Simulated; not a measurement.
# Sr4Pt4Al2, r2SCAN with spin-orbit coupling: a self-consistent calculation at fixed positions

Program: an electronic-structure code (development build), plane waves with its own PAW datasets. The cell is a known structure type with other elements put in, at an estimated volume. It was generated, and needn't be a real material.

## Input

Lengths are in Å, energies in eV and positions fractional. Keys for the starting density, mixing and convergence are left out.

```yaml
crystal:
  lattice:
    - [-5.192638, 0.0, 3.01337]
    - [5.192638, 0.0, 3.01337]
    - [0.0, 7.769337, 3.01337]
  atoms:
    - { symbol: Sr, position: [0.30638, 0.6416, 0.09872] }
    - { symbol: Sr, position: [0.74032, 0.4051, 0.90128] }
    - { symbol: Sr, position: [0.3916, 0.55638, 0.59872] }
    - { symbol: Sr, position: [0.1551, 0.99032, 0.40128] }
    - { symbol: Pt, position: [0.74642, 0.069, 0.24458] }
    - { symbol: Pt, position: [0.31358, 0.991, 0.75542] }
    - { symbol: Pt, position: [0.819, 0.99642, 0.74458] }
    - { symbol: Pt, position: [0.741, 0.56358, 0.25542] }
    - { symbol: Al, position: [0.0, 0.0, 0.0] }
    - { symbol: Al, position: [0.75, 0.25, 0.5] }
kpoints:
  mp_grid: { grid: [4, 4, 3], shift: [0.0, 0.0, 0.5] }
magnetization:
  noncollinear: true
  spin_orbit: true
scf:
  occupations: { method: gaussian, width: 0.131 }
hamiltonian:
  pseudopotentials: { kind: paw_fr }
  xc: r2scan
basis:
  ecutwfc: 500
```

## Result

- Free energy: -65340.4895 eV per cell, -6534.0489 eV per atom (its zero depends on the PAW datasets)
- Energy extrapolated to zero smearing: -65340.4724 eV per cell
- Valence electrons: 118
- k-points at the start of the run: 17
- Spin: spinor wavefunctions, with every site's spin moment under 0.01 μB

Electrons near each atom are the smooth valence density's integral over a sphere (radii in Å: Sr 1.40, Pt 1.40, Al 1.40). The spheres may overlap, only waves up to 11 Å⁻¹ are summed, and the values aren't ionic charges.

| Atom | Electrons |
|---|---|
| Sr 1 | 8.06 |
| Sr 2 | 8.06 |
| Sr 3 | 8.06 |
| Sr 4 | 8.06 |
| Pt 5 | 17.02 |
| Pt 6 | 17.01 |
| Pt 7 | 17.02 |
| Pt 8 | 17.01 |
| Al 9 | 2.28 |
| Al 10 | 2.28 |

Long-wave Fourier components of the smooth valence density, as its integral over the cell times exp(-iG·r), in electrons:

| h k l | d, Å | Re | Im |
|---|---|---|---|
| 0 1 0 | 4.942 | 21.4 | 3.48 |
| 0 1 1 | 4.942 | -3.48 | 21.4 |
| 1 0 0 | 4.942 | -3.48 | 21.4 |
| 1 0 1 | 4.942 | 21.4 | 3.48 |
| 1 -1 1 | 4.317 | -8.93 | 0.00 |
| 1 -1 -1 | 4.317 | -8.93 | 0.00 |
| 0 0 2 | 3.885 | -42.9 | 0.00 |
| 0 1 -1 | 3.674 | -7.36 | -19.0 |
| 0 1 2 | 3.674 | -19.0 | 7.36 |
| 1 0 2 | 3.674 | -7.36 | -19.0 |
| 1 0 -1 | 3.674 | -19.0 | 7.36 |
| 1 -1 2 | 3.111 | 18.5 | -0.01 |
| 1 -1 -2 | 3.111 | -18.5 | -0.01 |
| 1 -2 0 | 2.947 | -6.40 | 6.29 |

This state isn't known to be the ground state.
